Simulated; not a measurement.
# W2Al2B2, r2SCAN: a self-consistent calculation at fixed positions

Program: an electronic-structure code (development build), plane waves with its own PAW datasets. The cell is strained, with displaced atoms. It was generated, and needn't be a real material.

## Input

Lengths are in Å, energies in eV and positions fractional. Keys for the starting density, mixing and convergence are left out.

```yaml
crystal:
  lattice:
    - [3.272417, 0.006427, 0.006535]
    - [1.62225, -7.091752, -0.01201]
    - [-0.006331, -0.006816, -3.163866]
  atoms:
    - { symbol: W, position: [0.904191, 0.17339, 0.759343] }
    - { symbol: W, position: [0.083913, 0.819527, 0.246136] }
    - { symbol: Al, position: [0.296443, 0.400748, 0.251425] }
    - { symbol: Al, position: [0.700117, 0.604566, 0.741025] }
    - { symbol: B, position: [0.463261, 0.072677, 0.245605] }
    - { symbol: B, position: [0.523702, 0.936083, 0.756315] }
kpoints:
  mp_grid: { grid: [6, 3, 6], shift: [0.5, 0.0, 0.5] }
magnetization:
  spin_polarized: false
scf:
  occupations: { method: gaussian, width: 0.0195 }
  lower_state_search: "off"
hamiltonian:
  pseudopotentials: { kind: paw }
  xc: r2scan
basis:
  ecutwfc: 500
```

## Result

- Free energy: -22190.2288 eV per cell, -3698.3715 eV per atom (its zero depends on the PAW datasets)
- Energy extrapolated to zero smearing: -22190.2283 eV per cell
- Valence electrons: 40
- k-points at the start of the run: 54
- Spin: not polarised

Electrons near each atom are the smooth valence density's integral over a sphere (radii in Å: W 1.40, Al 1.40, B 1.15). The spheres may overlap, only waves up to 11 Å⁻¹ are summed, and the values aren't ionic charges.

| Atom | Electrons |
|---|---|
| W 1 | 12.66 |
| W 2 | 12.62 |
| Al 3 | 2.40 |
| Al 4 | 2.45 |
| B 5 | 3.21 |
| B 6 | 3.22 |

Long-wave Fourier components of the smooth valence density, as its integral over the cell times exp(-iG·r), in electrons:

| h k l | d, Å | Re | Im |
|---|---|---|---|
| 0 1 0 | 7.095 | 12.0 | 0.18 |
| 0 2 0 | 3.547 | -7.85 | -0.63 |
| 1 0 0 | 3.191 | 9.99 | 0.39 |
| 1 1 0 | 3.186 | 10.1 | 0.77 |
| 0 0 1 | 3.164 | 0.72 | -0.01 |
| 0 1 1 | 2.894 | 11.4 | 0.10 |
| 0 1 -1 | 2.885 | -10.6 | -0.55 |
| 1 -1 0 | 2.696 | -2.79 | -0.14 |
| 1 2 0 | 2.686 | -2.46 | -0.09 |
| 0 2 1 | 2.366 | 6.89 | 0.31 |
| 0 3 0 | 2.365 | -9.68 | -0.74 |
| 0 2 -1 | 2.356 | -7.27 | -0.60 |
| 1 0 -1 | 2.252 | 5.71 | 0.31 |
| 1 1 -1 | 2.248 | -5.04 | -0.37 |

This state isn't known to be the ground state.
